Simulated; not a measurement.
# HSiAlCa, PBE: a self-consistent calculation at fixed positions

Program: an electronic-structure code (development build), plane waves with its own PAW datasets. The cell is a known structure type with other elements put in, at an estimated volume. It was generated, and needn't be a real material.

## Input

Lengths are in Å, energies in eV and positions fractional. Keys for the starting density, mixing and convergence are left out.

```yaml
crystal:
  lattice:
    - [3.988674, 0.0, 0.0]
    - [-1.994337, 3.454296, 0.0]
    - [0.0, 0.0, 4.643557]
  atoms:
    - { symbol: H, position: [0.6667, 0.3333, 0.925] }
    - { symbol: Si, position: [0.3333, 0.6667, 0.4337] }
    - { symbol: Al, position: [0.6667, 0.3333, 0.5568] }
    - { symbol: Ca, position: [0.0, 0.0, 0.0] }
kpoints:
  mp_grid: { grid: [5, 5, 4], shift: [0.0, 0.0, 0.0] }
magnetization:
  spin_polarized: false
scf:
  occupations: { method: fermi_dirac }
  lower_state_search: "off"
hamiltonian:
  pseudopotentials: { kind: paw }
  xc: pbe
basis:
  ecutwfc: 420
```

## Result

- Free energy: -3007.4505 eV per cell, -751.8626 eV per atom (its zero depends on the PAW datasets)
- Energy extrapolated to zero smearing: -3007.4492 eV per cell
- Valence electrons: 18
- k-points at the start of the run: 33
- Spin: not polarised

Electrons near each atom are the smooth valence density's integral over a sphere (radii in Å: H 0.66, Si 1.40, Al 1.40, Ca 1.40). The spheres may overlap, only waves up to 11 Å⁻¹ are summed, and the values aren't ionic charges.

| Atom | Electrons |
|---|---|
| H 1 | 0.70 |
| Si 2 | 3.57 |
| Al 3 | 2.51 |
| Ca 4 | 8.50 |

Long-wave Fourier components of the smooth valence density, as its integral over the cell times exp(-iG·r), in electrons:

| h k l | d, Å | Re | Im |
|---|---|---|---|
| 0 0 1 | 4.644 | 4.56 | -0.07 |
| 1 0 0 | 3.454 | 4.59 | -0.01 |
| 0 1 0 | 3.454 | 4.59 | 0.01 |
| 1 -1 0 | 3.454 | 4.59 | 0.01 |
| 0 1 1 | 2.772 | 6.17 | -0.99 |
| 0 1 -1 | 2.772 | 4.79 | -0.88 |
| 1 0 1 | 2.772 | 4.79 | 0.88 |
| 1 0 -1 | 2.772 | 6.17 | 0.99 |
| 1 -1 1 | 2.772 | 6.18 | -0.99 |
| 1 -1 -1 | 2.772 | 4.79 | -0.88 |
| 0 0 2 | 2.322 | 5.03 | 0.70 |
| 1 1 0 | 1.994 | 3.87 | 0.00 |
| 1 -2 0 | 1.994 | 3.87 | 0.00 |
| 2 -1 0 | 1.994 | 3.87 | 0.00 |

This state isn't known to be the ground state.
